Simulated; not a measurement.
# CH4, PBE: a self-consistent calculation at fixed positions

Program: an electronic-structure code (development build), plane waves with its own PAW datasets. The system is an isolated atom, molecule or cluster in a periodic box.

## Input

Lengths are in Å, energies in eV and positions fractional. Keys for the starting density, mixing and convergence are left out.

```yaml
crystal:
  lattice:
    - [13.450414, 0.0, 0.0]
    - [0.0, 13.373826, 0.0]
    - [0.0, 0.0, 13.509573]
  atoms:
    - { symbol: C, position: [0.515414653, 0.494233426, 0.496878618] }
    - { symbol: H, position: [0.503767986, 0.444999067, 0.559472377] }
    - { symbol: H, position: [0.442465182, 0.519624195, 0.471363124] }
    - { symbol: H, position: [0.557534818, 0.555000933, 0.518721472] }
    - { symbol: H, position: [0.548511658, 0.453029061, 0.440527623] }
kpoints:
  mp_grid: { grid: [1, 1, 1], shift: [0.0, 0.0, 0.0] }
magnetization:
  spin_polarized: false
scf:
  occupations: { method: gaussian, width: 0.0138 }
  lower_state_search: "off"
hamiltonian:
  pseudopotentials: { kind: paw }
  xc: pbe
basis:
  ecutwfc: 420
```

## Result

- Free energy: -315.5768 eV per cell, -63.1154 eV per atom (its zero depends on the PAW datasets)
- Energy extrapolated to zero smearing: -315.5768 eV per cell
- Valence electrons: 8
- k-points at the start of the run: 1
- Spin: not polarised

Electrons near each atom are the smooth valence density's integral over a sphere (radii in Å: C 1.06, H 0.66). The spheres may overlap, only waves up to 11 Å⁻¹ are summed, and the values aren't ionic charges.

| Atom | Electrons |
|---|---|
| C 1 | 4.73 |
| H 2 | 0.88 |
| H 3 | 0.87 |
| H 4 | 0.94 |
| H 5 | 0.94 |

Long-wave Fourier components of the smooth valence density, as its integral over the cell times exp(-iG·r), in electrons:

| h k l | d, Å | Re | Im |
|---|---|---|---|
| 0 0 1 | 13.510 | -7.66 | -0.14 |
| 1 0 0 | 13.450 | -7.62 | 0.69 |
| 0 1 0 | 13.374 | -7.65 | -0.30 |
| 1 0 1 | 9.532 | 7.30 | -0.54 |
| 1 0 -1 | 9.532 | 7.29 | -0.77 |
| 0 1 1 | 9.504 | 7.32 | 0.41 |
| 0 1 -1 | 9.504 | 7.32 | 0.12 |
| 1 1 0 | 9.484 | 7.32 | -0.34 |
| 1 -1 0 | 9.484 | 7.26 | -0.96 |
| 1 1 1 | 7.762 | -7.01 | 0.18 |
| 1 1 -1 | 7.762 | -7.00 | 0.51 |
| 1 -1 1 | 7.762 | -6.95 | 0.81 |
| 1 -1 -1 | 7.762 | -6.95 | 0.97 |
| 0 0 2 | 6.755 | 6.72 | 0.25 |

This state isn't known to be the ground state.
